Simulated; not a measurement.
# Br6Gd2, PBE: a self-consistent calculation at fixed positions

Program: an electronic-structure code (development build), plane waves with its own PAW datasets. The cell is strained, with displaced atoms. It was generated, and needn't be a real material.

## Input

Lengths are in Å, energies in eV and positions fractional. Keys for the starting density, mixing and convergence are left out.

```yaml
crystal:
  lattice:
    - [3.732899, 6.371483, -0.144571]
    - [3.733322, -6.371727, 0.010892]
    - [2.605773, 0.079472, -6.653557]
  atoms:
    - { symbol: Br, position: [0.241084, 0.228438, 0.771803] }
    - { symbol: Br, position: [0.805569, 0.812214, 0.216867] }
    - { symbol: Br, position: [0.439094, 0.102409, 0.236562] }
    - { symbol: Br, position: [0.925683, 0.574012, 0.736708] }
    - { symbol: Br, position: [0.574212, 0.892046, 0.747266] }
    - { symbol: Br, position: [0.075319, 0.402906, 0.255224] }
    - { symbol: Gd, position: [0.174056, 0.838961, 0.993466] }
    - { symbol: Gd, position: [0.829426, 0.159604, 0.001677] }
kpoints:
  mp_grid: { grid: [3, 3, 3], shift: [0.5, 0.0, 0.5] }
magnetization:
  spin_polarized: false
scf:
  occupations: { method: fermi_dirac }
  lower_state_search: "off"
hamiltonian:
  pseudopotentials: { kind: paw }
  xc: pbe
basis:
  ecutwfc: 420
```

## Result

- Free energy: -35362.9888 eV per cell, -4420.3736 eV per atom (its zero depends on the PAW datasets)
- Energy extrapolated to zero smearing: -35362.1247 eV per cell
- Valence electrons: 78
- k-points at the start of the run: 14
- Spin: not polarised

Electrons near each atom are the smooth valence density's integral over a sphere (radii in Å: Br 1.40, Gd 1.40). The spheres may overlap, only waves up to 11 Å⁻¹ are summed, and the values aren't ionic charges.

| Atom | Electrons |
|---|---|
| Br 1 | 6.08 |
| Br 2 | 6.15 |
| Br 3 | 6.05 |
| Br 4 | 6.02 |
| Br 5 | 6.03 |
| Br 6 | 6.01 |
| Gd 7 | 15.69 |
| Gd 8 | 15.72 |

Long-wave Fourier components of the smooth valence density, as its integral over the cell times exp(-iG·r), in electrons:

| h k l | d, Å | Re | Im |
|---|---|---|---|
| 0 0 1 | 6.604 | 32.7 | 0.58 |
| 1 -1 0 | 6.370 | -15.2 | 0.83 |
| 0 1 0 | 6.093 | 18.3 | -0.91 |
| 1 0 0 | 6.046 | 16.2 | -0.10 |
| 1 0 1 | 5.507 | 14.8 | -1.31 |
| 0 1 1 | 5.446 | 14.3 | -1.62 |
| 1 -1 1 | 4.641 | -10.8 | -0.30 |
| 1 -1 -1 | 4.530 | -12.4 | 0.24 |
| 0 1 -1 | 3.892 | 16.6 | 1.11 |
| 1 0 -1 | 3.847 | 9.99 | 0.72 |
| 1 1 1 | 3.691 | 28.0 | -0.32 |
| 1 -2 0 | 3.632 | -19.9 | 0.60 |
| 2 -1 0 | 3.603 | -22.9 | 0.43 |
| 2 -1 1 | 3.502 | -1.60 | -1.43 |

This state isn't known to be the ground state.
